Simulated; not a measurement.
# Rh4S8, r2SCAN: a self-consistent calculation at fixed positions

Program: an electronic-structure code (development build), plane waves with its own PAW datasets. The cell matches entry 5910087 of the Crystallography Open Database, at 1.039 times its volume per atom.

## Input

Lengths are in Å, energies in eV and positions fractional. Keys for the starting density, mixing and convergence are left out.

```yaml
crystal:
  lattice:
    - [5.640707, 0.0, 0.0]
    - [0.0, 5.640707, 0.0]
    - [0.0, 0.0, 5.640707]
  atoms:
    - { symbol: Rh, position: [0.0, 0.0, 0.0] }
    - { symbol: Rh, position: [0.5, 0.0, 0.5] }
    - { symbol: Rh, position: [0.5, 0.5, 0.0] }
    - { symbol: Rh, position: [0.0, 0.5, 0.5] }
    - { symbol: S, position: [0.384, 0.384, 0.384] }
    - { symbol: S, position: [0.116, 0.616, 0.884] }
    - { symbol: S, position: [0.884, 0.116, 0.616] }
    - { symbol: S, position: [0.616, 0.884, 0.116] }
    - { symbol: S, position: [0.616, 0.616, 0.616] }
    - { symbol: S, position: [0.884, 0.384, 0.116] }
    - { symbol: S, position: [0.116, 0.884, 0.384] }
    - { symbol: S, position: [0.384, 0.116, 0.884] }
kpoints:
  mp_grid: { grid: [3, 3, 3], shift: [0.5, 0.5, 0.5] }
magnetization:
  spin_polarized: false
scf:
  occupations: { method: fermi_dirac }
  lower_state_search: "off"
hamiltonian:
  pseudopotentials: { kind: paw }
  xc: r2scan
basis:
  ecutwfc: 500
```

## Result

- Free energy: -32913.2392 eV per cell, -2742.7699 eV per atom (its zero depends on the PAW datasets)
- Energy extrapolated to zero smearing: -32913.0893 eV per cell
- Valence electrons: 116
- k-points at the start of the run: 4
- Spin: not polarised

Electrons near each atom are the smooth valence density's integral over a sphere (radii in Å: Rh 1.40, S 1.32). The spheres may overlap, only waves up to 11 Å⁻¹ are summed, and the values aren't ionic charges.

| Atom | Electrons |
|---|---|
| Rh 1 | 16.67 |
| Rh 2 | 16.67 |
| Rh 3 | 16.67 |
| Rh 4 | 16.67 |
| S 5 | 5.55 |
| S 6 | 5.55 |
| S 7 | 5.55 |
| S 8 | 5.55 |
| S 9 | 5.55 |
| S 10 | 5.55 |
| S 11 | 5.55 |
| S 12 | 5.55 |

Long-wave Fourier components of the smooth valence density, as its integral over the cell times exp(-iG·r), in electrons:

| h k l | d, Å | Re | Im |
|---|---|---|---|
| 1 1 1 | 3.257 | 36.1 | 0.00 |
| 1 1 -1 | 3.257 | 36.1 | 0.00 |
| 1 -1 1 | 3.257 | 36.1 | 0.00 |
| 1 -1 -1 | 3.257 | 36.1 | 0.00 |
| 0 0 2 | 2.820 | 42.5 | 0.00 |
| 0 2 0 | 2.820 | 42.5 | 0.00 |
| 2 0 0 | 2.820 | 42.5 | 0.00 |
| 0 2 1 | 2.523 | 9.42 | 0.00 |
| 0 2 -1 | 2.523 | -9.42 | 0.00 |
| 1 0 2 | 2.523 | 9.42 | 0.00 |
| 1 0 -2 | 2.523 | -9.42 | 0.00 |
| 2 1 0 | 2.523 | 9.42 | 0.00 |
| 2 -1 0 | 2.523 | -9.42 | 0.00 |
| 1 2 1 | 2.303 | -5.51 | 0.00 |

This state isn't known to be the ground state.
